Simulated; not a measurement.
# In4, PBEsol: a self-consistent calculation at fixed positions

Program: an electronic-structure code (development build), plane waves with its own PAW datasets. The cell is a known structure type with other elements put in, at an estimated volume. It was generated, and needn't be a real material.

## Input

Lengths are in Å, energies in eV and positions fractional. Keys for the starting density, mixing and convergence are left out.

```yaml
crystal:
  lattice:
    - [3.114534, 2.120962, 0.0]
    - [3.114534, -2.120962, 0.0]
    - [0.0, 0.0, -8.214605]
  atoms:
    - { symbol: In, position: [0.1381, 0.8619, 0.8891] }
    - { symbol: In, position: [0.3619, 0.6381, 0.3891] }
    - { symbol: In, position: [0.8619, 0.1381, 0.1109] }
    - { symbol: In, position: [0.6381, 0.3619, 0.6109] }
kpoints:
  mp_grid: { grid: [5, 5, 3], shift: [0.5, 0.5, 0.5] }
magnetization:
  spin_polarized: false
scf:
  occupations: { method: fermi_dirac, width: 0.1298 }
  lower_state_search: "off"
hamiltonian:
  pseudopotentials: { kind: paw }
  xc: pbesol
basis:
  ecutwfc: 420
```

## Result

- Free energy: -22096.5528 eV per cell, -5524.1382 eV per atom (its zero depends on the PAW datasets)
- Energy extrapolated to zero smearing: -22096.5052 eV per cell
- Valence electrons: 52
- k-points at the start of the run: 18
- Spin: not polarised

Electrons near each atom are the smooth valence density's integral over a sphere (radii in Å: In 1.40). The spheres may overlap, only waves up to 11 Å⁻¹ are summed, and the values aren't ionic charges.

| Atom | Electrons |
|---|---|
| In 1 | 11.74 |
| In 2 | 11.74 |
| In 3 | 11.74 |
| In 4 | 11.74 |

Long-wave Fourier components of the smooth valence density, as its integral over the cell times exp(-iG·r), in electrons:

| h k l | d, Å | Re | Im |
|---|---|---|---|
| 0 0 2 | 4.107 | 6.67 | 0.00 |
| 0 1 1 | 3.225 | 15.9 | 0.00 |
| 0 1 -1 | 3.225 | 15.9 | 0.00 |
| 1 0 1 | 3.225 | 15.9 | 0.00 |
| 1 0 -1 | 3.225 | 15.9 | 0.00 |
| 1 1 0 | 3.115 | 31.2 | 0.00 |
| 0 1 2 | 2.667 | -20.1 | 0.00 |
| 0 1 -2 | 2.667 | 20.1 | 0.00 |
| 1 0 2 | 2.667 | 20.1 | 0.00 |
| 1 0 -2 | 2.667 | -20.1 | 0.00 |
| 1 1 2 | 2.482 | 4.47 | 0.00 |
| 1 1 -2 | 2.482 | 4.47 | 0.00 |
| 0 1 3 | 2.158 | -6.50 | 0.00 |
| 0 1 -3 | 2.158 | -6.50 | 0.00 |

This state isn't known to be the ground state.
